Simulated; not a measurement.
# Cl2As2Hg, a composed functional: a self-consistent calculation at fixed positions

Program: an electronic-structure code (development build), plane waves with its own PAW datasets. The cell is a known structure type with other elements put in, then strained and with its atoms displaced. It was generated, and needn't be a real material.

## Input

Lengths are in Å, energies in eV and positions fractional. Keys for the starting density, mixing and convergence are left out.

```yaml
crystal:
  lattice:
    - [4.637759, -0.003586, 0.066797]
    - [-2.321986, 3.908985, 0.036169]
    - [0.107097, 0.128794, 7.239151]
  atoms:
    - { symbol: Cl, position: [0.328315, 0.659747, 0.360752] }
    - { symbol: Cl, position: [0.722512, 0.376223, 0.624056] }
    - { symbol: As, position: [0.356928, 0.669364, 0.745887] }
    - { symbol: As, position: [0.685288, 0.3005, 0.22935] }
    - { symbol: Hg, position: [0.036365, 0.007253, 0.005081] }
kpoints:
  mp_grid: { grid: [3, 3, 2], shift: [0, 0, 0] }
magnetization:
  spin_polarized: false
scf:
  occupations: { method: fermi_dirac }
hamiltonian:
  pseudopotentials: { kind: paw }
  xc:
    exchange: pbe
    correlation: pbe
    exx: { coeff: 0.41, omega: 0.302 }
basis:
  ecutwfc: 420
```

## Result

The hybrid ran on the mesh above. Its free energy and density were then corrected to a 5×5×3 mesh, by adding the change that a PBE run showed between the two meshes.

- Free energy: -25692.3119 eV per cell, -5138.4624 eV per atom (its zero depends on the PAW datasets)
- Valence electrons: 64
- k-points at the start of the run: 10
- Spin: not polarised

Electrons near each atom are the smooth valence density's integral over a sphere (radii in Å: Cl 1.28, As 1.40, Hg 1.40). The spheres may overlap, only waves up to 11 Å⁻¹ are summed, and the values aren't ionic charges.

| Atom | Electrons |
|---|---|
| Cl 1 | 6.15 |
| Cl 2 | 6.14 |
| As 3 | 13.39 |
| As 4 | 13.44 |
| Hg 5 | 18.45 |

Long-wave Fourier components of the smooth valence density, as its integral over the cell times exp(-iG·r), in electrons:

| h k l | d, Å | Re | Im |
|---|---|---|---|
| 0 0 1 | 7.233 | 11.3 | -0.89 |
| 1 -1 0 | 3.991 | -3.23 | 0.52 |
| 1 0 0 | 3.983 | -0.09 | -1.36 |
| 0 1 0 | 3.905 | -0.02 | -0.97 |
| 0 0 2 | 3.617 | -8.00 | -4.36 |
| 1 0 1 | 3.554 | 27.8 | -4.20 |
| 1 -1 1 | 3.505 | 3.95 | -0.25 |
| 0 1 1 | 3.489 | 2.36 | -5.12 |
| 1 -1 -1 | 3.484 | 27.5 | -6.87 |
| 1 0 -1 | 3.427 | 2.35 | -0.31 |
| 0 1 -1 | 3.386 | 31.4 | 0.25 |
| 1 0 2 | 2.737 | 28.2 | -3.45 |
| 0 1 2 | 2.702 | 12.5 | 0.30 |
| 1 -1 2 | 2.689 | 15.4 | -3.69 |

This state isn't known to be the ground state.
